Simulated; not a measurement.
# AuAgTe2, PBE: a self-consistent calculation at fixed positions

Program: an electronic-structure code (development build), plane waves with its own PAW datasets. The cell is a known structure type with other elements put in, at an estimated volume. It was generated, and needn't be a real material.

## Input

Lengths are in Å, energies in eV and positions fractional. Keys for the starting density, mixing and convergence are left out.

```yaml
crystal:
  lattice:
    - [4.126574, 0.0, 0.0]
    - [-2.063287, 3.57372, 0.0]
    - [-2.063287, 1.191237, 6.705683]
  atoms:
    - { symbol: Au, position: [0.5, 0.5, 0.5] }
    - { symbol: Ag, position: [0.0, 0.0, 0.0] }
    - { symbol: Te, position: [0.25, 0.75, 0.75] }
    - { symbol: Te, position: [0.75, 0.25, 0.25] }
kpoints:
  mp_grid: { grid: [5, 5, 3], shift: [0.0, 0.0, 0.0] }
magnetization:
  spin_polarized: false
scf:
  occupations: { method: fermi_dirac }
  lower_state_search: "off"
hamiltonian:
  pseudopotentials: { kind: paw }
  xc: pbe
basis:
  ecutwfc: 420
```

## Result

- Free energy: -34699.8674 eV per cell, -8674.9668 eV per atom (its zero depends on the PAW datasets)
- Energy extrapolated to zero smearing: -34699.8319 eV per cell
- Valence electrons: 70
- k-points at the start of the run: 24
- Spin: not polarised

Electrons near each atom are the smooth valence density's integral over a sphere (radii in Å: Au 1.40, Ag 1.40, Te 1.40). The spheres may overlap, only waves up to 11 Å⁻¹ are summed, and the values aren't ionic charges.

| Atom | Electrons |
|---|---|
| Au 1 | 17.77 |
| Ag 2 | 18.03 |
| Te 3 | 14.04 |
| Te 4 | 14.04 |

Long-wave Fourier components of the smooth valence density, as its integral over the cell times exp(-iG·r), in electrons:

| h k l | d, Å | Re | Im |
|---|---|---|---|
| 0 0 1 | 6.706 | 0.23 | 0.00 |
| 1 -1 -1 | 3.519 | 0.72 | 0.00 |
| 0 1 0 | 3.519 | 0.72 | 0.00 |
| 1 0 0 | 3.519 | 0.72 | 0.00 |
| 0 1 1 | 3.368 | 5.91 | 0.00 |
| 1 -1 0 | 3.368 | 5.92 | 0.00 |
| 1 0 -1 | 3.368 | 5.91 | 0.00 |
| 0 0 2 | 3.353 | 5.88 | 0.00 |
| 0 1 -1 | 2.913 | 41.9 | 0.00 |
| 1 0 1 | 2.913 | 41.9 | 0.00 |
| 1 -1 -2 | 2.913 | 41.9 | 0.00 |
| 0 1 2 | 2.672 | 1.04 | 0.00 |
| 1 0 -2 | 2.672 | 1.04 | 0.00 |
| 1 -1 1 | 2.672 | 1.04 | 0.00 |

This state isn't known to be the ground state.
